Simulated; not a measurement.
# TmPd2Si2, PBE: a self-consistent calculation at fixed positions

Program: an electronic-structure code (development build), plane waves with its own PAW datasets. The cell is strained, with displaced atoms. It was generated, and needn't be a real material.

## Input

Lengths are in Å, energies in eV and positions fractional. Keys for the starting density, mixing and convergence are left out.

```yaml
crystal:
  lattice:
    - [-0.012092, 4.092735, 0.027033]
    - [4.083131, -0.012092, 0.023991]
    - [2.006593, 2.007728, -4.898121]
  atoms:
    - { symbol: Tm, position: [0.006861, 0.998859, 0.022999] }
    - { symbol: Pd, position: [0.773285, 0.201584, 0.508596] }
    - { symbol: Pd, position: [0.246802, 0.731746, 0.527932] }
    - { symbol: Si, position: [0.3662, 0.392577, 0.217519] }
    - { symbol: Si, position: [0.672617, 0.632178, 0.705847] }
kpoints:
  mp_grid: { grid: [5, 5, 4], shift: [0.5, 0.0, 0.0] }
magnetization:
  spin_polarized: false
scf:
  occupations: { method: fermi_dirac }
  lower_state_search: "off"
hamiltonian:
  pseudopotentials: { kind: paw }
  xc: pbe
basis:
  ecutwfc: 420
```

## Result

- Free energy: -28131.7852 eV per cell, -5626.3570 eV per atom (its zero depends on the PAW datasets)
- Energy extrapolated to zero smearing: -28131.5767 eV per cell
- Valence electrons: 67
- k-points at the start of the run: 51
- Spin: not polarised

Electrons near each atom are the smooth valence density's integral over a sphere (radii in Å: Tm 1.40, Pd 1.40, Si 1.40). The spheres may overlap, only waves up to 11 Å⁻¹ are summed, and the values aren't ionic charges.

| Atom | Electrons |
|---|---|
| Tm 1 | 20.88 |
| Pd 2 | 17.79 |
| Pd 3 | 17.79 |
| Si 4 | 3.57 |
| Si 5 | 4.36 |

Long-wave Fourier components of the smooth valence density, as its integral over the cell times exp(-iG·r), in electrons:

| h k l | d, Å | Re | Im |
|---|---|---|---|
| 0 0 1 | 4.923 | -10.9 | 0.63 |
| 1 0 0 | 3.797 | 17.9 | -0.67 |
| 0 1 0 | 3.787 | 17.6 | 0.86 |
| 1 0 1 | 3.761 | 13.9 | -3.54 |
| 0 1 1 | 3.756 | 11.0 | -3.22 |
| 1 -1 0 | 2.899 | -4.16 | 5.18 |
| 1 1 1 | 2.882 | -5.47 | -3.42 |
| 1 0 -1 | 2.577 | 12.3 | 0.93 |
| 0 1 -1 | 2.573 | 14.3 | 1.66 |
| 1 0 2 | 2.544 | 13.3 | -4.15 |
| 0 1 2 | 2.543 | 18.7 | -3.69 |
| 1 1 0 | 2.506 | 33.3 | 2.42 |
| 1 -1 -1 | 2.499 | 32.5 | -1.65 |
| 1 -1 1 | 2.497 | 31.9 | -10.0 |

This state isn't known to be the ground state.
